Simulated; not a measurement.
# V2F6, PBE: a self-consistent calculation at fixed positions

Program: an electronic-structure code (development build), plane waves with its own PAW datasets. The cell matches entry 1000468 of the Crystallography Open Database, at 1.006 times its volume per atom.

## Input

Lengths are in Å, energies in eV and positions fractional. Keys for the starting density, mixing and convergence are left out.

```yaml
crystal:
  lattice:
    - [2.58917014, 1.49485498, 4.48829237]
    - [-2.58917014, 1.49485498, 4.48829237]
    - [0.0, -2.98971997, 4.48829237]
  atoms:
    - { symbol: V, position: [0.0, 0.0, 0.0] }
    - { symbol: V, position: [0.5, 0.5, 0.5] }
    - { symbol: F, position: [0.6501, 0.8499, 0.25] }
    - { symbol: F, position: [0.25, 0.6501, 0.8499] }
    - { symbol: F, position: [0.8499, 0.25, 0.6501] }
    - { symbol: F, position: [0.3499, 0.1501, 0.75] }
    - { symbol: F, position: [0.75, 0.3499, 0.1501] }
    - { symbol: F, position: [0.1501, 0.75, 0.3499] }
kpoints:
  mp_grid: { grid: [4, 4, 4], shift: [0.5, 0.5, 0.5] }
magnetization:
  spin_polarized: true
scf:
  occupations: { method: fermi_dirac }
hamiltonian:
  pseudopotentials: { kind: paw }
  xc: pbe
basis:
  ecutwfc: 420
```

## Result

- Free energy: -10681.4798 eV per cell, -1335.1850 eV per atom (its zero depends on the PAW datasets)
- Energy extrapolated to zero smearing: -10681.3861 eV per cell
- Valence electrons: 68
- k-points at the start of the run: 10
- Spin: collinear
- Total spin moment of the cell: about 4.0 μB

Electrons near each atom are the smooth valence density's integral over a sphere (radii in Å: V 1.40, F 0.96). The spheres may overlap, only waves up to 11 Å⁻¹ are summed, and the values aren't ionic charges. The spin moments are the program's own, from other spheres that don't overlap.

| Atom | Electrons | Spin moment, μB |
|---|---|---|
| V 1 | 12.89 | 1.53 |
| V 2 | 12.89 | 1.53 |
| F 3 | 6.75 | 0.01 |
| F 4 | 6.75 | 0.01 |
| F 5 | 6.75 | 0.01 |
| F 6 | 6.75 | 0.01 |
| F 7 | 6.75 | 0.01 |
| F 8 | 6.75 | 0.01 |

Long-wave Fourier components of the smooth valence density, as its integral over the cell times exp(-iG·r), in electrons:

| h k l | d, Å | Re | Im |
|---|---|---|---|
| 1 1 0 | 3.732 | 26.0 | 0.00 |
| 0 1 1 | 3.732 | 26.0 | 0.00 |
| 1 0 1 | 3.732 | 26.0 | 0.00 |
| 1 2 1 | 2.692 | 8.83 | 0.00 |
| 1 1 2 | 2.692 | 8.83 | 0.00 |
| 2 1 1 | 2.692 | 8.83 | 0.00 |
| 0 1 -1 | 2.589 | 1.66 | 0.00 |
| 1 0 -1 | 2.589 | 1.66 | 0.00 |
| 1 -1 0 | 2.589 | 1.66 | 0.00 |
| 2 2 2 | 2.244 | -13.8 | 0.00 |
| 1 2 0 | 2.243 | -19.0 | 0.00 |
| 0 2 1 | 2.243 | 19.0 | 0.00 |
| 2 1 0 | 2.243 | 19.0 | 0.00 |
| 0 1 2 | 2.243 | -19.0 | 0.00 |

This state isn't known to be the ground state.
